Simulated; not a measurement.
# S4Nb2Na2, r2SCAN with spin-orbit coupling: a self-consistent calculation at fixed positions

Program: an electronic-structure code (development build), plane waves with its own PAW datasets. The cell matches entry 1538424 of the Crystallography Open Database, at 1.044 times its volume per atom.

## Input

Lengths are in Å, energies in eV and positions fractional. Keys for the starting density, mixing and convergence are left out.

```yaml
crystal:
  lattice:
    - [1.707445, 2.957379, 0.0]
    - [-1.707445, 2.957379, 0.0]
    - [0.0, 0.0, 14.730895]
  atoms:
    - { symbol: S, position: [0.3333, 0.3334, 0.142] }
    - { symbol: S, position: [0.6666, 0.6667, 0.642] }
    - { symbol: S, position: [0.3333, 0.3334, 0.358] }
    - { symbol: S, position: [0.6667, 0.6667, 0.858] }
    - { symbol: Nb, position: [0.0, 0.0, 0.25], spin: 1, spin_axis: [0.0, 0.0, 1.0] }
    - { symbol: Nb, position: [0.0, 0.0, 0.75], spin: 1, spin_axis: [0.0, 0.0, 1.0] }
    - { symbol: Na, position: [0.0, 0.0, 0.0] }
    - { symbol: Na, position: [0.0, 0.0, 0.5] }
kpoints:
  mp_grid: { grid: [6, 6, 2], shift: [0.0, 0.0, 0.5] }
magnetization:
  noncollinear: true
  spin_orbit: true
scf:
  occupations: { method: fermi_dirac }
hamiltonian:
  pseudopotentials: { kind: paw_fr }
  xc: r2scan
basis:
  ecutwfc: 500
```

## Result

- Free energy: -15727.0291 eV per cell, -1965.8786 eV per atom (its zero depends on the PAW datasets)
- Energy extrapolated to zero smearing: -15727.0278 eV per cell
- Valence electrons: 68
- k-points at the start of the run: 42
- Spin: spinor wavefunctions, with every site's spin moment under 0.01 μB

Electrons near each atom are the smooth valence density's integral over a sphere (radii in Å: S 1.32, Nb 1.40, Na 1.40). The spheres may overlap, only waves up to 11 Å⁻¹ are summed, and the values aren't ionic charges.

| Atom | Electrons |
|---|---|
| S 1 | 5.50 |
| S 2 | 5.50 |
| S 3 | 5.50 |
| S 4 | 5.50 |
| Nb 5 | 11.32 |
| Nb 6 | 11.32 |
| Na 7 | 8.30 |
| Na 8 | 8.30 |

Long-wave Fourier components of the smooth valence density, as its integral over the cell times exp(-iG·r), in electrons:

| h k l | d, Å | Re | Im |
|---|---|---|---|
| 0 0 2 | 7.365 | -10.7 | 0.00 |
| 0 0 4 | 3.683 | 17.7 | 0.00 |
| 0 1 0 | 2.957 | 21.3 | 0.00 |
| 1 0 0 | 2.957 | 21.3 | 0.00 |
| 1 1 0 | 2.957 | 21.3 | 0.00 |
| 0 1 1 | 2.900 | -6.68 | 0.00 |
| 0 1 -1 | 2.900 | 6.68 | 0.00 |
| 1 0 1 | 2.900 | -6.68 | 0.00 |
| 1 0 -1 | 2.900 | 6.68 | 0.00 |
| 1 1 1 | 2.900 | 6.68 | 0.00 |
| 1 1 -1 | 2.900 | -6.68 | 0.00 |
| 0 1 2 | 2.744 | 1.69 | 0.00 |
| 0 1 -2 | 2.744 | 1.69 | 0.00 |
| 1 0 2 | 2.744 | 1.69 | 0.00 |

This state isn't known to be the ground state.
